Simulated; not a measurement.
# Ni6As6, LDA: a self-consistent calculation at fixed positions

Program: an electronic-structure code (development build), plane waves with its own PAW datasets. The cell is a slab in vacuum. It was generated, and needn't be a real material.

## Input

Lengths are in Å, energies in eV and positions fractional. Keys for the starting density, mixing and convergence are left out.

```yaml
crystal:
  lattice:
    - [4.889746, 0.0, 0.0]
    - [-0.143556, 6.163955, 0.0]
    - [0.0, 0.0, 14.155049]
  atoms:
    - { symbol: Ni, position: [0.00896, 0.407734, 0.307429] }
    - { symbol: Ni, position: [0.483273, 0.431599, 0.312814] }
    - { symbol: Ni, position: [0.99184, 0.383027, 0.071379] }
    - { symbol: Ni, position: [0.517666, 0.931278, 0.183875] }
    - { symbol: Ni, position: [0.982856, 0.945566, 0.197346] }
    - { symbol: Ni, position: [0.478435, 0.433376, 0.054376] }
    - { symbol: As, position: [0.244649, 0.605015, 0.191555] }
    - { symbol: As, position: [0.752808, 0.770448, 0.055717] }
    - { symbol: As, position: [0.250907, 0.071657, 0.312862] }
    - { symbol: As, position: [0.722692, 0.764634, 0.32165] }
    - { symbol: As, position: [0.253465, 0.106075, 0.06835] }
    - { symbol: As, position: [0.758731, 0.250765, 0.185127] }
kpoints:
  mp_grid: { grid: [4, 3, 1], shift: [0.5, 0.0, 0.0] }
magnetization:
  spin_polarized: false
scf:
  occupations: { method: fermi_dirac }
  lower_state_search: "off"
hamiltonian:
  pseudopotentials: { kind: paw }
  xc: lda
basis:
  ecutwfc: 420
```

## Result

- Free energy: -63279.6995 eV per cell, -5273.3083 eV per atom (its zero depends on the PAW datasets)
- Energy extrapolated to zero smearing: -63279.5485 eV per cell
- Valence electrons: 198
- k-points at the start of the run: 6
- Spin: not polarised

Electrons near each atom are the smooth valence density's integral over a sphere (radii in Å: Ni 1.38, As 1.40). The spheres may overlap, only waves up to 11 Å⁻¹ are summed, and the values aren't ionic charges.

| Atom | Electrons |
|---|---|
| Ni 1 | 17.84 |
| Ni 2 | 17.84 |
| Ni 3 | 18.11 |
| Ni 4 | 18.34 |
| Ni 5 | 18.36 |
| Ni 6 | 17.75 |
| As 7 | 14.26 |
| As 8 | 13.95 |
| As 9 | 14.15 |
| As 10 | 14.01 |
| As 11 | 14.29 |
| As 12 | 14.65 |

Long-wave Fourier components of the smooth valence density, as its integral over the cell times exp(-iG·r), in electrons:

| h k l | d, Å | Re | Im |
|---|---|---|---|
| 0 0 1 | 14.155 | 58.7 | -145 |
| 0 0 2 | 7.077 | -44.2 | -41.7 |
| 0 1 0 | 6.164 | -10.9 | -14.1 |
| 0 1 1 | 5.651 | -8.60 | -5.25 |
| 0 1 -1 | 5.651 | 5.90 | -8.40 |
| 1 0 0 | 4.888 | -0.96 | -0.62 |
| 0 0 3 | 4.718 | 22.6 | -7.32 |
| 0 1 2 | 4.648 | -15.0 | -19.0 |
| 0 1 -2 | 4.648 | -12.0 | 7.66 |
| 1 0 1 | 4.621 | -1.02 | -0.10 |
| 1 0 -1 | 4.621 | 1.12 | 2.58 |
| 1 0 2 | 4.022 | -2.24 | -2.19 |
| 1 0 -2 | 4.022 | -6.06 | 4.75 |
| 1 -1 0 | 3.874 | 22.3 | 7.88 |

This state isn't known to be the ground state.
